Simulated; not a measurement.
# Se8Ga2Zr3Ho, PBE: a self-consistent calculation at fixed positions

Program: an electronic-structure code (development build), plane waves with its own PAW datasets. The cell is a known structure type with other elements put in, then strained and with its atoms displaced. It was generated, and needn't be a real material.

## Input

Lengths are in Å, energies in eV and positions fractional. Keys for the starting density, mixing and convergence are left out.

```yaml
crystal:
  lattice:
    - [7.76924, -0.070134, 0.495298]
    - [-3.945358, 7.061672, -0.208083]
    - [0.399191, 0.036821, 6.471959]
  atoms:
    - { symbol: Se, position: [0.359902, 0.683738, 0.77909] }
    - { symbol: Se, position: [0.614093, 0.304176, 0.201923] }
    - { symbol: Se, position: [0.653981, 0.817318, 0.241881] }
    - { symbol: Se, position: [0.140408, 0.802084, 0.225852] }
    - { symbol: Se, position: [0.199789, 0.365119, 0.238158] }
    - { symbol: Se, position: [0.806525, 0.66382, 0.78648] }
    - { symbol: Se, position: [0.827175, 0.163169, 0.760535] }
    - { symbol: Se, position: [0.333301, 0.173117, 0.776512] }
    - { symbol: Ga, position: [0.30944, 0.666925, 0.413919] }
    - { symbol: Ga, position: [0.676406, 0.351366, 0.602151] }
    - { symbol: Zr, position: [0.498161, 0.983124, 0.018497] }
    - { symbol: Zr, position: [0.969132, 0.465145, 0.009892] }
    - { symbol: Zr, position: [0.493241, 0.475299, 0.040536] }
    - { symbol: Ho, position: [0.040143, 0.038747, 0.508895] }
kpoints:
  mp_grid: { grid: [3, 3, 3], shift: [0.0, 0.0, 0.5] }
magnetization:
  spin_polarized: false
scf:
  occupations: { method: fermi_dirac, width: 0.0555 }
  lower_state_search: "off"
hamiltonian:
  pseudopotentials: { kind: paw }
  xc: pbe
basis:
  ecutwfc: 420
```

## Result

- Free energy: -75198.9576 eV per cell, -5371.3541 eV per atom (its zero depends on the PAW datasets)
- Energy extrapolated to zero smearing: -75198.7385 eV per cell
- Valence electrons: 211
- k-points at the start of the run: 14
- Spin: not polarised

Electrons near each atom are the smooth valence density's integral over a sphere (radii in Å: Se 1.40, Ga 1.40, Zr 1.40, Ho 1.40). The spheres may overlap, only waves up to 11 Å⁻¹ are summed, and the values aren't ionic charges.

| Atom | Electrons |
|---|---|
| Se 1 | 15.14 |
| Se 2 | 15.43 |
| Se 3 | 15.12 |
| Se 4 | 15.17 |
| Se 5 | 15.46 |
| Se 6 | 15.10 |
| Se 7 | 15.22 |
| Se 8 | 15.13 |
| Ga 9 | 12.14 |
| Ga 10 | 12.00 |
| Zr 11 | 10.08 |
| Zr 12 | 9.93 |
| Zr 13 | 10.47 |
| Ho 14 | 18.97 |

Long-wave Fourier components of the smooth valence density, as its integral over the cell times exp(-iG·r), in electrons:

| h k l | d, Å | Re | Im |
|---|---|---|---|
| 0 1 0 | 7.025 | -7.57 | -3.57 |
| 1 -1 0 | 6.822 | 0.71 | -0.51 |
| 1 0 0 | 6.715 | -12.0 | -4.50 |
| 0 0 1 | 6.433 | 9.12 | -2.10 |
| 1 -1 1 | 4.945 | -8.36 | -3.41 |
| 1 0 1 | 4.938 | -38.1 | 10.2 |
| 0 1 1 | 4.776 | -4.35 | 6.90 |
| 0 1 -1 | 4.714 | -29.5 | -5.01 |
| 1 -1 -1 | 4.455 | -23.4 | -5.81 |
| 1 0 -1 | 4.399 | -3.62 | 3.56 |
| 1 -2 0 | 4.038 | 28.8 | 7.32 |
| 1 1 0 | 3.972 | 25.7 | -1.38 |
| 2 -1 0 | 3.861 | 25.0 | -1.98 |
| 0 2 0 | 3.513 | -29.2 | -3.83 |

This state isn't known to be the ground state.
